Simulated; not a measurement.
# Ni2O4H2, a composed functional: a self-consistent calculation at fixed positions

Program: an electronic-structure code (development build), plane waves with its own PAW datasets. The cell is a known structure type with other elements put in, at an estimated volume. It was generated, and needn't be a real material.

## Input

Lengths are in Å, energies in eV and positions fractional. Keys for the starting density, mixing and convergence are left out.

```yaml
crystal:
  lattice:
    - [4.85142303, 0.0, 0.0]
    - [0.0, 4.3128185, 0.0]
    - [0.0, 0.0, 2.94987968]
  atoms:
    - { symbol: Ni, position: [0.0, 0.2384, 0.0] }
    - { symbol: Ni, position: [0.5, 0.7616, 0.5] }
    - { symbol: O, position: [0.3205, 0.4816, 0.0] }
    - { symbol: O, position: [0.8205, 0.5184, 0.5] }
    - { symbol: O, position: [0.6207, 0.9925, 0.0] }
    - { symbol: O, position: [0.1207, 0.0075, 0.5] }
    - { symbol: H, position: [0.5093, 0.2044, 0.0] }
    - { symbol: H, position: [0.0093, 0.7956, 0.5] }
kpoints:
  mp_grid: { grid: [4, 4, 6], shift: [0.5, 0.0, 0.5] }
magnetization:
  spin_polarized: false
scf:
  occupations: { method: fermi_dirac }
  lower_state_search: "off"
hamiltonian:
  pseudopotentials: { kind: paw }
  xc: { exchange: { b88: 0.15, rpw86: 0.85 }, correlation: lda }
basis:
  ecutwfc: 420
```

## Result

- Free energy: -14140.2787 eV per cell, -1767.5348 eV per atom (its zero depends on the PAW datasets)
- Energy extrapolated to zero smearing: -14140.2068 eV per cell
- Valence electrons: 62
- k-points at the start of the run: 18
- Spin: not polarised

Electrons near each atom are the smooth valence density's integral over a sphere (radii in Å: Ni 1.38, O 0.95, H 0.66). The spheres may overlap, only waves up to 11 Å⁻¹ are summed, and the values aren't ionic charges.

| Atom | Electrons |
|---|---|
| Ni 1 | 18.27 |
| Ni 2 | 18.27 |
| O 3 | 5.63 |
| O 4 | 5.63 |
| O 5 | 5.86 |
| O 6 | 5.86 |
| H 7 | 0.90 |
| H 8 | 0.90 |

Long-wave Fourier components of the smooth valence density, as the integral over the cell of the density times exp(-iG·r), in electrons:

| h k l | d, Å | Re | Im |
|---|---|---|---|
| 0 1 0 | 4.313 | 2.60 | 0.00 |
| 1 1 0 | 3.223 | -1.19 | -26.4 |
| 1 -1 0 | 3.223 | 1.19 | 26.4 |
| 1 0 1 | 2.521 | 14.7 | -1.63 |
| 1 0 -1 | 2.521 | 14.7 | -1.63 |
| 0 1 1 | 2.435 | 0.00 | -25.4 |
| 0 1 -1 | 2.435 | 0.00 | -25.4 |
| 2 0 0 | 2.426 | 20.5 | -1.80 |
| 1 1 1 | 2.176 | -0.65 | 10.7 |
| 1 1 -1 | 2.176 | -0.65 | 10.7 |
| 1 -1 1 | 2.176 | -0.65 | 10.7 |
| 1 -1 -1 | 2.176 | -0.65 | 10.7 |
| 0 2 0 | 2.156 | -9.39 | 0.00 |
| 2 1 0 | 2.114 | 6.25 | -11.6 |

This state isn't known to be the ground state. Spin polarisation was switched off, and a magnetic state may lie much lower.
